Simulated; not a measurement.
# NiSi, PBE: a self-consistent calculation at fixed positions

Program: an electronic-structure code (development build), plane waves with its own PAW datasets. The system is an isolated atom, molecule or cluster in a periodic box.

## Input

Lengths are in Å, energies in eV and positions fractional. Keys for the starting density, mixing and convergence are left out.

```yaml
crystal:
  lattice:
    - [7.708401, 0.0, 0.0]
    - [0.0, 8.036108, 0.0]
    - [0.0, 0.0, 5.679176]
  atoms:
    - { symbol: Ni, position: [0.381577, 0.413861, 0.508566] }
    - { symbol: Si, position: [0.639063, 0.329532, 0.53616] }
kpoints:
  mp_grid: { grid: [1, 1, 1], shift: [0.0, 0.0, 0.0] }
magnetization:
  spin_polarized: false
scf:
  occupations: { method: fermi_dirac }
  lower_state_search: "off"
hamiltonian:
  pseudopotentials: { kind: paw }
  xc: pbe
basis:
  ecutwfc: 420
```

## Result

- Free energy: -6470.0081 eV per cell, -3235.0040 eV per atom (its zero depends on the PAW datasets)
- Energy extrapolated to zero smearing: -6469.9803 eV per cell
- Valence electrons: 22
- k-points at the start of the run: 1
- Spin: not polarised

Electrons near each atom are the smooth valence density's integral over a sphere (radii in Å: Ni 1.38, Si 1.40). The spheres may overlap, only waves up to 11 Å⁻¹ are summed, and the values aren't ionic charges.

| Atom | Electrons |
|---|---|
| Ni 1 | 17.30 |
| Si 2 | 2.94 |

Long-wave Fourier components of the smooth valence density, as its integral over the cell times exp(-iG·r), in electrons:

| h k l | d, Å | Re | Im |
|---|---|---|---|
| 0 1 0 | 8.036 | -16.3 | -11.8 |
| 1 0 0 | 7.708 | -14.8 | -9.17 |
| 0 0 1 | 5.679 | -19.0 | 1.52 |
| 1 1 0 | 5.563 | 7.35 | 16.2 |
| 1 -1 0 | 5.563 | 15.3 | 0.75 |
| 0 1 1 | 4.638 | 15.4 | 9.12 |
| 0 1 -1 | 4.638 | 13.6 | 11.1 |
| 1 0 1 | 4.572 | 13.2 | 7.94 |
| 1 0 -1 | 4.572 | 12.8 | 9.81 |
| 0 2 0 | 4.018 | 6.01 | 15.0 |
| 1 1 1 | 3.974 | -7.02 | -14.1 |
| 1 1 -1 | 3.974 | -5.29 | -15.4 |
| 1 -1 1 | 3.974 | -14.0 | -0.58 |
| 1 -1 -1 | 3.974 | -14.4 | -1.88 |

This state isn't known to be the ground state.
